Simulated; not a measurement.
# Cd6Lu2, PBE with spin-orbit coupling: a self-consistent calculation at fixed positions

Program: an electronic-structure code (development build), plane waves with its own PAW datasets. The cell is strained, with displaced atoms. It was generated, and needn't be a real material.

## Input

Lengths are in Å, energies in eV and positions fractional. Keys for the starting density, mixing and convergence are left out.

```yaml
crystal:
  lattice:
    - [3.422826, 5.179846, -0.023901]
    - [3.439324, -5.191047, 0.061263]
    - [-0.024966, 0.038634, -4.790773]
  atoms:
    - { symbol: Cd, position: [0.249292, 0.087831, 0.725903] }
    - { symbol: Cd, position: [0.650705, 0.879646, 0.270125] }
    - { symbol: Cd, position: [0.123709, 0.286807, 0.259529] }
    - { symbol: Cd, position: [0.863065, 0.665475, 0.77726] }
    - { symbol: Lu, position: [0.332728, 0.62579, 0.732736] }
    - { symbol: Lu, position: [0.65964, 0.378029, 0.275466] }
    - { symbol: Cd, position: [0.816183, 0.240233, 0.759367] }
    - { symbol: Cd, position: [0.155367, 0.836067, 0.261025] }
kpoints:
  mp_grid: { grid: [3, 3, 4], shift: [0.0, 0.5, 0.5] }
magnetization:
  noncollinear: true
  spin_orbit: true
scf:
  occupations: { method: gaussian, width: 0.0212 }
hamiltonian:
  pseudopotentials: { kind: paw_fr }
  xc: pbe
basis:
  ecutwfc: 420
```

## Result

- Free energy: -79042.2106 eV per cell, -9880.2763 eV per atom (its zero depends on the PAW datasets)
- Energy extrapolated to zero smearing: -79042.2098 eV per cell
- Valence electrons: 170
- k-points at the start of the run: 18
- Spin: spinor wavefunctions, with every site's spin moment under 0.01 μB

Electrons near each atom are the smooth valence density's integral over a sphere (radii in Å: Cd 1.40, Lu 1.40). The spheres may overlap, only waves up to 11 Å⁻¹ are summed, and the values aren't ionic charges.

| Atom | Electrons |
|---|---|
| Cd 1 | 18.91 |
| Cd 2 | 18.83 |
| Cd 3 | 18.90 |
| Cd 4 | 19.01 |
| Lu 5 | 22.86 |
| Lu 6 | 22.92 |
| Cd 7 | 18.96 |
| Cd 8 | 18.92 |

Long-wave Fourier components of the smooth valence density, as its integral over the cell times exp(-iG·r), in electrons:

| h k l | d, Å | Re | Im |
|---|---|---|---|
| 0 1 0 | 5.731 | -6.34 | -1.22 |
| 1 0 0 | 5.714 | 8.08 | -1.33 |
| 1 -1 0 | 5.185 | -6.69 | -7.22 |
| 0 0 1 | 4.790 | -8.64 | -0.15 |
| 0 1 -1 | 3.708 | 6.58 | 10.8 |
| 1 0 1 | 3.671 | 15.8 | 10.4 |
| 1 0 -1 | 3.671 | -6.57 | -1.91 |
| 0 1 1 | 3.643 | -9.08 | -7.02 |
| 1 -1 1 | 3.547 | -2.84 | -6.23 |
| 1 -1 -1 | 3.490 | 2.27 | 4.55 |
| 1 1 0 | 3.431 | 15.3 | -18.8 |
| 1 -2 0 | 3.091 | 5.20 | -2.30 |
| 2 -1 0 | 3.083 | 11.1 | -24.3 |
| 0 2 0 | 2.865 | -29.9 | 5.71 |

This state isn't known to be the ground state.
